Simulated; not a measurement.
# Si2S2Zr2, PBEsol: a self-consistent calculation at fixed positions

Program: an electronic-structure code (development build), plane waves with its own PAW datasets. The cell matches entry 1538429 of the Crystallography Open Database, at 0.975 times its volume per atom.

## Input

Lengths are in Å, energies in eV and positions fractional. Keys for the starting density, mixing and convergence are left out.

```yaml
crystal:
  lattice:
    - [3.520589, 0.0, 0.0]
    - [0.0, 3.520589, 0.0]
    - [0.0, 0.0, 8.003142]
  atoms:
    - { symbol: Si, position: [0.0, 0.0, 0.0] }
    - { symbol: Si, position: [0.5, 0.5, 0.0] }
    - { symbol: S, position: [0.0, 0.5, 0.622] }
    - { symbol: S, position: [0.5, 0.0, 0.378] }
    - { symbol: Zr, position: [0.0, 0.5, 0.271] }
    - { symbol: Zr, position: [0.5, 0.0, 0.729] }
kpoints:
  mp_grid: { grid: [5, 5, 3], shift: [0.0, 0.0, 0.0] }
magnetization:
  spin_polarized: false
scf:
  occupations: { method: methfessel_paxton, width: 0.0577 }
  lower_state_search: "off"
hamiltonian:
  pseudopotentials: { kind: paw }
  xc: pbesol
basis:
  ecutwfc: 420
```

## Result

- Free energy: -11278.0058 eV per cell, -1879.6676 eV per atom (its zero depends on the PAW datasets)
- Energy extrapolated to zero smearing: -11278.0062 eV per cell
- Valence electrons: 44
- k-points at the start of the run: 12
- Spin: not polarised

Electrons near each atom are the smooth valence density's integral over a sphere (radii in Å: Si 1.40, S 1.32, Zr 1.40). The spheres may overlap, only waves up to 11 Å⁻¹ are summed, and the values aren't ionic charges.

| Atom | Electrons |
|---|---|
| Si 1 | 3.66 |
| Si 2 | 3.66 |
| S 3 | 5.49 |
| S 4 | 5.49 |
| Zr 5 | 10.17 |
| Zr 6 | 10.17 |

Long-wave Fourier components of the smooth valence density, as its integral over the cell times exp(-iG·r), in electrons:

| h k l | d, Å | Re | Im |
|---|---|---|---|
| 0 0 1 | 8.003 | -3.74 | 0.00 |
| 0 0 2 | 4.002 | -10.8 | 0.00 |
| 0 1 1 | 3.223 | 0.00 | 8.63 |
| 0 1 -1 | 3.223 | 0.00 | -8.63 |
| 1 0 1 | 3.223 | 0.00 | -8.63 |
| 1 0 -1 | 3.223 | 0.00 | 8.63 |
| 0 0 3 | 2.668 | 7.92 | 0.00 |
| 0 1 2 | 2.643 | 0.00 | 1.57 |
| 0 1 -2 | 2.643 | 0.00 | -1.57 |
| 1 0 2 | 2.643 | 0.00 | -1.57 |
| 1 0 -2 | 2.643 | 0.00 | 1.57 |
| 1 1 0 | 2.489 | -11.7 | 0.00 |
| 1 -1 0 | 2.489 | -11.7 | 0.00 |
| 1 1 1 | 2.377 | 4.20 | 0.00 |

This state isn't known to be the ground state.
